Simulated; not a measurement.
# Sn2Ti2S2, PBE0: a self-consistent calculation at fixed positions

Program: an electronic-structure code (development build), plane waves with its own PAW datasets. The cell is a known structure type with other elements put in, at an estimated volume. It was generated, and needn't be a real material.

## Input

Lengths are in Å, energies in eV and positions fractional. Keys for the starting density, mixing and convergence are left out.

```yaml
crystal:
  lattice:
    - [3.70576895, 0.0, 0.0]
    - [0.0, 3.70576895, 0.0]
    - [0.0, 0.0, 8.21222965]
  atoms:
    - { symbol: Sn, position: [0.0, 0.0, 0.0], spin: 0.0 }
    - { symbol: Sn, position: [0.5, 0.5, 0.0], spin: 0.0 }
    - { symbol: Ti, position: [0.0, 0.5, 0.277], spin: 1.0 }
    - { symbol: Ti, position: [0.5, 0.0, 0.723], spin: 1.0 }
    - { symbol: S, position: [0.0, 0.5, 0.622], spin: 0.0 }
    - { symbol: S, position: [0.5, 0.0, 0.378], spin: 0.0 }
kpoints:
  mp_grid: { grid: [5, 5, 3], shift: [0, 0, 0] }
magnetization:
  spin_polarized: true
scf:
  occupations: { method: fermi_dirac, width: 0.0334 }
hamiltonian:
  pseudopotentials: { kind: paw }
  xc: pbe0
basis:
  ecutwfc: 420
```

## Result

- Free energy: -18861.8123 eV per cell, -3143.6354 eV per atom (its zero depends on the PAW datasets)
- Energy extrapolated to zero smearing: -18861.8113 eV per cell
- Valence electrons: 64
- k-points at the start of the run: 12
- Spin: collinear
- Total spin moment of the cell: about 0.6 μB

Electrons near each atom are the smooth valence density's integral over a sphere (radii in Å: Sn 1.40, Ti 1.40, S 1.32). The spheres may overlap, only waves up to 11 Å⁻¹ are summed, and the values aren't ionic charges. The spin moments are the program's own, from other spheres that don't overlap.

| Atom | Electrons | Spin moment, μB |
|---|---|---|
| Sn 1 | 12.75 | -0.06 |
| Sn 2 | 12.75 | -0.06 |
| Ti 3 | 10.57 | 0.46 |
| Ti 4 | 10.57 | 0.46 |
| S 5 | 5.28 | -0.07 |
| S 6 | 5.28 | -0.07 |

Long-wave Fourier components of the smooth valence density, as its integral over the cell times exp(-iG·r), in electrons:

| h k l | d, Å | Re | Im |
|---|---|---|---|
| 0 0 1 | 8.212 | 14.1 | 0.00 |
| 0 0 2 | 4.106 | 3.99 | 0.00 |
| 0 1 1 | 3.378 | 0.00 | 11.1 |
| 0 1 -1 | 3.378 | 0.00 | -11.1 |
| 1 0 1 | 3.378 | 0.00 | -11.1 |
| 1 0 -1 | 3.378 | 0.00 | 11.1 |
| 0 1 2 | 2.751 | 0.00 | 0.15 |
| 0 1 -2 | 2.751 | 0.00 | -0.15 |
| 1 0 2 | 2.751 | 0.00 | -0.15 |
| 1 0 -2 | 2.751 | 0.00 | 0.15 |
| 0 0 3 | 2.737 | 24.0 | 0.00 |
| 1 1 0 | 2.620 | -2.38 | 0.00 |
| 1 -1 0 | 2.620 | -2.38 | 0.00 |
| 1 1 1 | 2.496 | 18.3 | 0.00 |

This state isn't known to be the ground state. A hybrid can settle in a wrong state on a partly filled d or f shell, so these values are doubtful.
